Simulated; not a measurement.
# MoCs2Br6, PBE +U with spin-orbit coupling: a self-consistent calculation at fixed positions

Program: an electronic-structure code (development build), plane waves with its own PAW datasets. The cell is a known structure type with other elements put in, at an estimated volume. It was generated, and needn't be a real material.

## Input

Lengths are in Å, energies in eV and positions fractional. Keys for the starting density, mixing and convergence are left out.

```yaml
crystal:
  lattice:
    - [0.0, 5.61156663, 5.61156663]
    - [5.61156663, 0.0, 5.61156663]
    - [5.61156663, 5.61156663, 0.0]
  atoms:
    - { symbol: Mo, position: [0.0, 0.0, 0.0] }
    - { symbol: Cs, position: [0.25, 0.25, 0.25] }
    - { symbol: Cs, position: [0.75, 0.75, 0.75] }
    - { symbol: Br, position: [0.780530695, 0.219469305, 0.219469305] }
    - { symbol: Br, position: [0.219469305, 0.780530695, 0.780530695] }
    - { symbol: Br, position: [0.219469305, 0.780530695, 0.219469305] }
    - { symbol: Br, position: [0.780530695, 0.219469305, 0.780530695] }
    - { symbol: Br, position: [0.219469305, 0.219469305, 0.780530695] }
    - { symbol: Br, position: [0.780530695, 0.780530695, 0.219469305] }
kpoints:
  mp_grid: { grid: [3, 3, 3], shift: [0.0, 0.0, 0.0] }
magnetization:
  noncollinear: true
  spin_orbit: true
scf:
  occupations: { method: fermi_dirac }
hamiltonian:
  pseudopotentials: { kind: paw_fr }
  xc: pbe
  hubbard:
    projectors: all-electron-ortho-atomic
    sites: [{ species: Mo, l: d, u_eff: 3.15 }]
basis:
  ecutwfc: 420
```

## Result

- Free energy: -33015.2294 eV per cell, -3668.3588 eV per atom (its zero depends on the PAW datasets)
- Energy extrapolated to zero smearing: -33015.2276 eV per cell
- Valence electrons: 74
- k-points at the start of the run: 14 (the crystal's symmetry wasn't imposed)
- Spin: spinor wavefunctions, with every site's spin moment under 0.01 μB

Electrons near each atom are the smooth valence density's integral over a sphere (radii in Å: Mo 1.40, Cs 1.40, Br 1.40). The spheres may overlap, only waves up to 11 Å⁻¹ are summed, and the values aren't ionic charges.

| Atom | Electrons |
|---|---|
| Mo 1 | 12.68 |
| Cs 2 | 6.67 |
| Cs 3 | 6.67 |
| Br 4 | 6.15 |
| Br 5 | 6.15 |
| Br 6 | 6.15 |
| Br 7 | 6.15 |
| Br 8 | 6.15 |
| Br 9 | 6.15 |

Eigenvalues of the Hubbard occupation matrices (spin and orbital together):

- Mo 1 4d: 0.25 0.25 0.25 0.25 0.45 0.45 0.45 0.45 0.98 0.98

Long-wave Fourier components of the smooth valence density, as its integral over the cell times exp(-iG·r), in electrons:

| h k l | d, Å | Re | Im |
|---|---|---|---|
| 0 0 1 | 6.480 | 18.6 | 0.00 |
| 0 1 0 | 6.480 | 18.6 | 0.00 |
| 1 0 0 | 6.480 | 18.6 | 0.00 |
| 1 1 1 | 6.480 | 18.6 | 0.00 |
| 0 1 1 | 5.612 | 10.7 | 0.00 |
| 1 0 1 | 5.612 | 10.7 | 0.00 |
| 1 1 0 | 5.612 | 10.7 | 0.00 |
| 0 1 -1 | 3.968 | 11.4 | 0.00 |
| 1 0 -1 | 3.968 | 11.4 | 0.00 |
| 1 1 2 | 3.968 | 11.4 | 0.00 |
| 1 -1 0 | 3.968 | 11.5 | 0.00 |
| 1 2 1 | 3.968 | 11.4 | 0.00 |
| 2 1 1 | 3.968 | 11.4 | 0.00 |
| 0 1 2 | 3.384 | 7.29 | 0.00 |

A later search on this cell and these settings reached a state 74 meV per atom lower, so the state above isn't the ground state.
